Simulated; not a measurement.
# Tm4S6, PBE: a self-consistent calculation at fixed positions

Program: an electronic-structure code (development build), plane waves with its own PAW datasets. The cell is a slab in vacuum. It was generated, and needn't be a real material.

## Input

Lengths are in Å, energies in eV and positions fractional. Keys for the starting density, mixing and convergence are left out.

```yaml
crystal:
  lattice:
    - [6.717795, 0.0, 0.0]
    - [-3.369768, 5.75404, 0.0]
    - [0.0, 0.0, 14.674164]
  atoms:
    - { symbol: Tm, position: [0.278492, 0.716298, 0.081985] }
    - { symbol: Tm, position: [0.945402, 0.043276, 0.244547] }
    - { symbol: Tm, position: [0.616021, 0.380389, 0.03948] }
    - { symbol: Tm, position: [0.611122, 0.377327, 0.281488] }
    - { symbol: S, position: [0.244199, 0.050601, 0.362728] }
    - { symbol: S, position: [0.952025, 0.356081, 0.368601] }
    - { symbol: S, position: [0.640965, 0.747469, 0.364826] }
    - { symbol: S, position: [0.3214, 0.381313, 0.159974] }
    - { symbol: S, position: [0.610983, 0.078681, 0.163909] }
    - { symbol: S, position: [0.912677, 0.682542, 0.163258] }
kpoints:
  mp_grid: { grid: [3, 3, 1], shift: [0.5, 0.5, 0.0] }
magnetization:
  spin_polarized: false
scf:
  occupations: { method: fermi_dirac }
  lower_state_search: "off"
hamiltonian:
  pseudopotentials: { kind: paw }
  xc: pbe
basis:
  ecutwfc: 420
```

## Result

- Free energy: -57067.1244 eV per cell, -5706.7124 eV per atom (its zero depends on the PAW datasets)
- Energy extrapolated to zero smearing: -57066.3259 eV per cell
- Valence electrons: 128
- k-points at the start of the run: 5
- Spin: not polarised

Electrons near each atom are the smooth valence density's integral over a sphere (radii in Å: Tm 1.40, S 1.32). The spheres may overlap, only waves up to 11 Å⁻¹ are summed, and the values aren't ionic charges.

| Atom | Electrons |
|---|---|
| Tm 1 | 20.91 |
| Tm 2 | 20.94 |
| Tm 3 | 20.92 |
| Tm 4 | 20.97 |
| S 5 | 5.12 |
| S 6 | 5.05 |
| S 7 | 5.08 |
| S 8 | 5.43 |
| S 9 | 5.44 |
| S 10 | 5.45 |

Long-wave Fourier components of the smooth valence density, as its integral over the cell times exp(-iG·r), in electrons:

| h k l | d, Å | Re | Im |
|---|---|---|---|
| 0 0 1 | 14.674 | 34.9 | -89.3 |
| 0 0 2 | 7.337 | -20.3 | -20.3 |
| 1 -1 0 | 5.806 | 3.65 | -21.7 |
| 1 0 0 | 5.797 | -15.0 | 15.0 |
| 0 1 0 | 5.754 | -13.7 | -15.2 |
| 1 -1 1 | 5.399 | -24.6 | -21.2 |
| 1 -1 -1 | 5.399 | -4.53 | 0.79 |
| 1 0 1 | 5.391 | -1.69 | -4.25 |
| 1 0 -1 | 5.391 | -29.9 | -7.98 |
| 0 1 1 | 5.357 | -29.6 | 6.26 |
| 0 1 -1 | 5.357 | -1.87 | 5.56 |
| 0 0 3 | 4.891 | 20.8 | -6.26 |
| 1 -1 2 | 4.553 | -22.5 | 9.38 |
| 1 -1 -2 | 4.553 | -27.3 | -20.2 |

This state isn't known to be the ground state.
